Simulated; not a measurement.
# Cr3Sn12, PBE: a self-consistent calculation at fixed positions

Program: an electronic-structure code (development build), plane waves with its own PAW datasets. The cell is a known structure type with other elements put in, then strained and with its atoms displaced. It was generated, and needn't be a real material.

## Input

Lengths are in Å, energies in eV and positions fractional. Keys for the starting density, mixing and convergence are left out.

```yaml
crystal:
  lattice:
    - [6.201161, 0.053244, 0.06177]
    - [3.010696, -10.31482, -0.104095]
    - [1.044547, -0.068457, -6.132846]
  atoms:
    - { symbol: Cr, position: [0.278449, 0.262675, 0.184317] }
    - { symbol: Cr, position: [0.552363, 0.7149, 0.189438] }
    - { symbol: Sn, position: [0.275273, 0.003129, 0.011172] }
    - { symbol: Cr, position: [0.76808, 0.009483, 0.834847] }
    - { symbol: Sn, position: [0.625531, 0.977745, 0.341426] }
    - { symbol: Sn, position: [0.811048, 0.226863, 0.047378] }
    - { symbol: Sn, position: [0.035929, 0.764109, 0.074937] }
    - { symbol: Sn, position: [0.457737, 0.24198, 0.697972] }
    - { symbol: Sn, position: [0.725839, 0.762731, 0.70032] }
    - { symbol: Sn, position: [0.000707, 0.1519, 0.523567] }
    - { symbol: Sn, position: [0.144451, 0.870793, 0.570391] }
    - { symbol: Sn, position: [0.831599, 0.466817, 0.447033] }
    - { symbol: Sn, position: [0.292806, 0.544565, 0.469378] }
    - { symbol: Sn, position: [0.980243, 0.469537, 0.923482] }
    - { symbol: Sn, position: [0.488177, 0.498898, 0.929401] }
kpoints:
  mp_grid: { grid: [3, 2, 3], shift: [0.0, 0.5, 0.5] }
magnetization:
  spin_polarized: false
scf:
  occupations: { method: fermi_dirac }
  lower_state_search: "off"
hamiltonian:
  pseudopotentials: { kind: paw }
  xc: pbe
basis:
  ecutwfc: 420
```

## Result

- Free energy: -82416.0004 eV per cell, -5494.4000 eV per atom (its zero depends on the PAW datasets)
- Energy extrapolated to zero smearing: -82415.6350 eV per cell
- Valence electrons: 210
- k-points at the start of the run: 9
- Spin: not polarised

Electrons near each atom are the smooth valence density's integral over a sphere (radii in Å: Cr 1.40, Sn 1.40). The spheres may overlap, only waves up to 11 Å⁻¹ are summed, and the values aren't ionic charges.

| Atom | Electrons |
|---|---|
| Cr 1 | 12.84 |
| Cr 2 | 12.80 |
| Sn 3 | 12.11 |
| Cr 4 | 13.08 |
| Sn 5 | 12.10 |
| Sn 6 | 12.17 |
| Sn 7 | 12.10 |
| Sn 8 | 12.12 |
| Sn 9 | 12.13 |
| Sn 10 | 12.18 |
| Sn 11 | 12.19 |
| Sn 12 | 12.10 |
| Sn 13 | 12.09 |
| Sn 14 | 12.17 |
| Sn 15 | 12.16 |

Long-wave Fourier components of the smooth valence density, as its integral over the cell times exp(-iG·r), in electrons:

| h k l | d, Å | Re | Im |
|---|---|---|---|
| 0 1 0 | 10.338 | 5.43 | -2.32 |
| 0 0 1 | 6.141 | 11.8 | 2.00 |
| 1 0 0 | 5.905 | 1.71 | 7.89 |
| 1 1 0 | 5.837 | -1.33 | 2.72 |
| 0 1 1 | 5.340 | 1.83 | 0.39 |
| 0 1 -1 | 5.222 | -2.86 | -7.47 |
| 0 2 0 | 5.169 | 4.38 | 0.98 |
| 1 -1 0 | 4.626 | 9.74 | 7.26 |
| 1 1 1 | 4.611 | -18.4 | 8.28 |
| 1 0 1 | 4.604 | -16.2 | 8.35 |
| 1 2 0 | 4.530 | 1.92 | 9.45 |
| 0 2 1 | 4.005 | -9.69 | 11.7 |
| 1 0 -1 | 3.977 | 8.22 | -3.38 |
| 1 1 -1 | 3.932 | 14.4 | -7.05 |

This state isn't known to be the ground state.
